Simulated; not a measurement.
# KNi2In9, PBE: a self-consistent calculation at fixed positions

Program: an electronic-structure code (development build), plane waves with its own PAW datasets. The cell is strained, with displaced atoms. It was generated, and needn't be a real material.

## Input

Lengths are in Å, energies in eV and positions fractional. Keys for the starting density, mixing and convergence are left out.

```yaml
crystal:
  lattice:
    - [4.406746, 7.374466, 0.042926]
    - [-4.528695, 7.444873, 0.1417]
    - [-0.047614, 0.051384, 4.202109]
  atoms:
    - { symbol: K, position: [0.017832, 0.991038, 0.029641] }
    - { symbol: Ni, position: [0.317187, 0.343079, 0.998609] }
    - { symbol: Ni, position: [0.685604, 0.65934, 0.964231] }
    - { symbol: In, position: [0.219781, 0.199041, 0.484306] }
    - { symbol: In, position: [0.778422, 0.406835, 0.508536] }
    - { symbol: In, position: [0.574801, 0.21988, 0.581609] }
    - { symbol: In, position: [0.800798, 0.78687, 0.511272] }
    - { symbol: In, position: [0.226872, 0.55907, 0.499772] }
    - { symbol: In, position: [0.419398, 0.800131, 0.510613] }
    - { symbol: In, position: [0.994075, 0.496081, 0.020898] }
    - { symbol: In, position: [0.50949, 0.504119, 0.977024] }
    - { symbol: In, position: [0.5095, 0.991315, 0.989878] }
kpoints:
  mp_grid: { grid: [3, 3, 4], shift: [0.5, 0.5, 0.0] }
magnetization:
  spin_polarized: false
scf:
  occupations: { method: fermi_dirac }
  lower_state_search: "off"
hamiltonian:
  pseudopotentials: { kind: paw }
  xc: pbe
basis:
  ecutwfc: 420
```

## Result

- Free energy: -63598.2010 eV per cell, -5299.8501 eV per atom (its zero depends on the PAW datasets)
- Energy extrapolated to zero smearing: -63598.1314 eV per cell
- Valence electrons: 162
- k-points at the start of the run: 19
- Spin: not polarised

Electrons near each atom are the smooth valence density's integral over a sphere (radii in Å: K 1.40, Ni 1.38, In 1.40). The spheres may overlap, only waves up to 11 Å⁻¹ are summed, and the values aren't ionic charges.

| Atom | Electrons |
|---|---|
| K 1 | 7.83 |
| Ni 2 | 17.79 |
| Ni 3 | 17.87 |
| In 4 | 11.49 |
| In 5 | 11.51 |
| In 6 | 11.55 |
| In 7 | 11.49 |
| In 8 | 11.53 |
| In 9 | 11.50 |
| In 10 | 11.65 |
| In 11 | 11.68 |
| In 12 | 11.59 |

Long-wave Fourier components of the smooth valence density, as its integral over the cell times exp(-iG·r), in electrons:

| h k l | d, Å | Re | Im |
|---|---|---|---|
| 0 1 0 | 7.704 | -31.1 | -1.06 |
| 1 0 0 | 7.597 | -28.6 | 0.25 |
| 1 1 0 | 7.407 | -30.1 | -0.97 |
| 1 -1 0 | 4.466 | 22.4 | -2.23 |
| 1 2 0 | 4.351 | 19.7 | -4.45 |
| 2 1 0 | 4.293 | 20.1 | 0.86 |
| 0 0 1 | 4.200 | 9.21 | 8.70 |
| 0 2 0 | 3.852 | -0.04 | 4.67 |
| 2 0 0 | 3.799 | -10.3 | 0.51 |
| 0 1 1 | 3.738 | -12.6 | -0.80 |
| 2 2 0 | 3.704 | -0.86 | -2.28 |
| 1 1 1 | 3.693 | -14.6 | -0.02 |
| 1 0 -1 | 3.686 | -0.87 | 11.3 |
| 1 0 1 | 3.666 | -14.3 | -8.08 |

This state isn't known to be the ground state.
